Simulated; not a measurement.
# As2Rb2H4O8, RPBE: a self-consistent calculation at fixed positions

Program: an electronic-structure code (development build), plane waves with its own PAW datasets. The cell is a known structure type with other elements put in, at an estimated volume, with no exact symmetry. It was generated, and needn't be a real material.

## Input

Lengths are in Å, energies in eV and positions fractional. Keys for the starting density, mixing and convergence are left out.

```yaml
crystal:
  lattice:
    - [5.9648896, 0.01147203, 4.33259002]
    - [-0.01225309, 6.07283115, 0.03220522]
    - [-1.5948728, 0.02677729, 4.41991292]
  atoms:
    - { symbol: As, position: [0.243495, 0.748535, 0.291126] }
    - { symbol: As, position: [0.758984, 0.252413, 0.703536] }
    - { symbol: Rb, position: [0.257577, 0.247427, 0.79356] }
    - { symbol: Rb, position: [0.735847, 0.741849, 0.210683] }
    - { symbol: H, position: [0.413932, 0.753032, 0.791181] }
    - { symbol: H, position: [0.581615, 0.248, 0.211829] }
    - { symbol: O, position: [0.39889, 0.747752, 0.993136] }
    - { symbol: O, position: [0.60218, 0.251644, 0.993633] }
    - { symbol: O, position: [0.341516, 0.75234, 0.519894] }
    - { symbol: O, position: [0.664509, 0.247672, 0.47593] }
    - { symbol: H, position: [0.00212, 0.499701, 0.492988] }
    - { symbol: H, position: [0.999823, 0.997738, 0.495211] }
    - { symbol: O, position: [0.132446, 0.548806, 0.285196] }
    - { symbol: O, position: [0.871309, 0.049443, 0.708397] }
    - { symbol: O, position: [0.868364, 0.450089, 0.715658] }
    - { symbol: O, position: [0.129196, 0.951304, 0.285344] }
kpoints:
  mp_grid: { grid: [3, 3, 4], shift: [0.0, 0.0, 0.0] }
magnetization:
  spin_polarized: false
scf:
  occupations: { method: fermi_dirac }
  lower_state_search: "off"
hamiltonian:
  pseudopotentials: { kind: paw }
  xc: rpbe
basis:
  ecutwfc: 420
```

## Result

- Free energy: -20878.3339 eV per cell, -1304.8959 eV per atom (its zero depends on the PAW datasets)
- Energy extrapolated to zero smearing: -20878.3339 eV per cell
- Valence electrons: 100
- k-points at the start of the run: 19
- Spin: not polarised

Electrons near each atom are the smooth valence density's integral over a sphere (radii in Å: As 1.40, Rb 1.40, H 0.66, O 0.95). The spheres may overlap, only waves up to 11 Å⁻¹ are summed, and the values aren't ionic charges.

| Atom | Electrons |
|---|---|
| As 1 | 20.70 |
| As 2 | 21.07 |
| Rb 3 | 7.48 |
| Rb 4 | 7.48 |
| H 5 | 1.19 |
| H 6 | 0.99 |
| O 7 | 6.27 |
| O 8 | 6.25 |
| O 9 | 6.22 |
| O 10 | 6.28 |
| H 11 | 0.79 |
| H 12 | 0.83 |
| O 13 | 6.24 |
| O 14 | 6.20 |
| O 15 | 6.25 |
| O 16 | 6.19 |

Long-wave Fourier components of the smooth valence density, as its integral over the cell times exp(-iG·r), in electrons:

| h k l | d, Å | Re | Im |
|---|---|---|---|
| 1 0 0 | 7.081 | 0.87 | 0.08 |
| 0 1 0 | 6.072 | -0.48 | -0.07 |
| 1 -1 0 | 4.610 | -32.8 | 0.21 |
| 1 1 0 | 4.609 | 33.2 | -1.13 |
| 0 0 1 | 4.513 | -9.20 | 0.09 |
| 1 0 1 | 4.401 | -33.0 | -0.64 |
| 0 1 1 | 3.642 | 34.0 | 0.49 |
| 0 1 -1 | 3.603 | -34.7 | 0.04 |
| 1 1 1 | 3.582 | -5.57 | -0.01 |
| 1 -1 1 | 3.546 | 6.04 | -0.54 |
| 2 0 0 | 3.541 | -32.6 | 0.09 |
| 1 0 -1 | 3.401 | 15.6 | -0.68 |
| 2 0 1 | 3.261 | -14.3 | -0.18 |
| 2 -1 0 | 3.059 | 10.1 | -0.33 |

This state isn't known to be the ground state.
